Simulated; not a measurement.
# Dy2F2O2, r2SCAN: a self-consistent calculation at fixed positions

Program: an electronic-structure code (development build), plane waves with its own PAW datasets. The cell is a known structure type with other elements put in, at an estimated volume. It was generated, and needn't be a real material.

## Input

Lengths are in Å, energies in eV and positions fractional. Keys for the starting density, mixing and convergence are left out.

```yaml
crystal:
  lattice:
    - [1.93404, 3.349854, 0.0]
    - [-1.93404, 3.349854, 0.0]
    - [0.0, -2.233236, 6.432483]
  atoms:
    - { symbol: Dy, position: [0.24216, 0.24216, 0.72648] }
    - { symbol: Dy, position: [0.75784, 0.75784, 0.27352] }
    - { symbol: F, position: [0.36998, 0.36998, 0.10994] }
    - { symbol: F, position: [0.63002, 0.63002, 0.89006] }
    - { symbol: O, position: [0.12227, 0.12227, 0.36681] }
    - { symbol: O, position: [0.87773, 0.87773, 0.63319] }
kpoints:
  mp_grid: { grid: [5, 5, 3], shift: [0.5, 0.5, 0.0] }
magnetization:
  spin_polarized: false
scf:
  occupations: { method: fermi_dirac }
  lower_state_search: standard
hamiltonian:
  pseudopotentials: { kind: paw }
  xc: r2scan
basis:
  ecutwfc: 500
```

## Result

- Free energy: -23996.2932 eV per cell, -3999.3822 eV per atom (its zero depends on the PAW datasets)
- Energy extrapolated to zero smearing: -23996.0483 eV per cell
- Valence electrons: 66
- k-points at the start of the run: 24
- Spin: not polarised

Electrons near each atom are the smooth valence density's integral over a sphere (radii in Å: Dy 1.40, F 0.96, O 0.95). The spheres may overlap, only waves up to 11 Å⁻¹ are summed, and the values aren't ionic charges.

| Atom | Electrons |
|---|---|
| Dy 1 | 17.77 |
| Dy 2 | 17.77 |
| F 3 | 6.75 |
| F 4 | 6.75 |
| O 5 | 5.72 |
| O 6 | 5.72 |

Long-wave Fourier components of the smooth valence density, as its integral over the cell times exp(-iG·r), in electrons:

| h k l | d, Å | Re | Im |
|---|---|---|---|
| 0 0 1 | 6.433 | -2.60 | 0.00 |
| 0 1 0 | 3.300 | 0.45 | 0.00 |
| 1 1 -1 | 3.300 | 0.45 | 0.00 |
| 1 0 0 | 3.300 | 0.45 | 0.00 |
| 0 0 2 | 3.216 | -24.1 | 0.00 |
| 0 1 -1 | 3.165 | -26.4 | 0.00 |
| 1 1 0 | 3.165 | -26.3 | 0.00 |
| 1 0 -1 | 3.165 | -26.4 | 0.00 |
| 0 1 1 | 2.752 | 4.02 | 0.00 |
| 1 1 -2 | 2.752 | 4.02 | 0.00 |
| 1 0 1 | 2.752 | 4.02 | 0.00 |
| 0 1 -2 | 2.530 | 5.07 | 0.00 |
| 1 0 -2 | 2.530 | 5.07 | 0.00 |
| 1 1 1 | 2.530 | 5.07 | 0.00 |

This state isn't known to be the ground state.
